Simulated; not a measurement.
# Rh4Se8, a composed functional: a self-consistent calculation at fixed positions

Program: an electronic-structure code (development build), plane waves with its own PAW datasets. The cell is a slab in vacuum. It was generated, and needn't be a real material.

## Input

Lengths are in Å, energies in eV and positions fractional. Keys for the starting density, mixing and convergence are left out.

```yaml
crystal:
  lattice:
    - [6.013534, 0.0, 0.0]
    - [-0.135292, -6.045153, 0.0]
    - [0.0, 0.0, 22.52394265]
  atoms:
    - { symbol: Rh, position: [0.035391, 0.04963, 0.61542986] }
    - { symbol: Rh, position: [0.5453, 0.537062, 0.6226238] }
    - { symbol: Rh, position: [0.513604, 0.018958, 0.48355338] }
    - { symbol: Rh, position: [0.006501, 0.522102, 0.48110898] }
    - { symbol: Se, position: [0.381748, 0.403238, 0.45263758] }
    - { symbol: Se, position: [0.157349, 0.906178, 0.51261576] }
    - { symbol: Se, position: [0.897857, 0.627233, 0.37737621] }
    - { symbol: Se, position: [0.667217, 0.157172, 0.5879673] }
    - { symbol: Se, position: [0.630778, 0.635574, 0.51413989] }
    - { symbol: Se, position: [0.892078, 0.134694, 0.45181553] }
    - { symbol: Se, position: [0.165812, 0.41914, 0.58726683] }
    - { symbol: Se, position: [0.391823, 0.907862, 0.37954284] }
kpoints:
  mp_grid: { grid: [3, 3, 1], shift: [0.5, 0.0, 0.0] }
magnetization:
  spin_polarized: false
scf:
  occupations: { method: fermi_dirac, width: 0.0403 }
  lower_state_search: "off"
hamiltonian:
  pseudopotentials: { kind: paw }
  xc:
    exchange: { pbe: { weight: 1.0, kappa: 0.498, mu: 0.217 } }
    correlation: lda
efield:
  axis: 3
  dipole_correction: true
basis:
  ecutwfc: 420
```

## Result

- Free energy: -69766.7301 eV per cell, -5813.8942 eV per atom (its zero depends on the PAW datasets)
- Energy extrapolated to zero smearing: -69766.6941 eV per cell
- Valence electrons: 196
- k-points at the start of the run: 5
- Spin: not polarised

Electrons near each atom are the smooth valence density's integral over a sphere (radii in Å: Rh 1.40, Se 1.40). The spheres may overlap, only waves up to 11 Å⁻¹ are summed, and the values aren't ionic charges.

| Atom | Electrons |
|---|---|
| Rh 1 | 16.10 |
| Rh 2 | 16.01 |
| Rh 3 | 16.43 |
| Rh 4 | 16.36 |
| Se 5 | 14.99 |
| Se 6 | 15.13 |
| Se 7 | 14.68 |
| Se 8 | 14.99 |
| Se 9 | 15.08 |
| Se 10 | 14.98 |
| Se 11 | 14.98 |
| Se 12 | 14.68 |

Long-wave Fourier components of the smooth valence density, as its integral over the cell times exp(-iG·r), in electrons:

| h k l | d, Å | Re | Im |
|---|---|---|---|
| 0 0 1 | 22.524 | -170 | 7.04 |
| 0 0 2 | 11.262 | 106 | -9.76 |
| 0 0 3 | 7.508 | -35.2 | 5.70 |
| 0 1 0 | 6.045 | -2.69 | -1.93 |
| 1 0 0 | 6.012 | -0.52 | -0.96 |
| 0 1 1 | 5.838 | 17.7 | -0.23 |
| 0 1 -1 | 5.838 | -14.0 | 6.53 |
| 1 0 1 | 5.809 | -0.69 | -0.03 |
| 1 0 -1 | 5.809 | 1.50 | 2.61 |
| 0 0 4 | 5.631 | -10.6 | 4.72 |
| 0 1 2 | 5.326 | -21.6 | -0.38 |
| 0 1 -2 | 5.326 | 21.9 | -9.46 |
| 1 0 2 | 5.304 | 1.26 | -0.51 |
| 1 0 -2 | 5.304 | -1.85 | -3.45 |

This state isn't known to be the ground state.
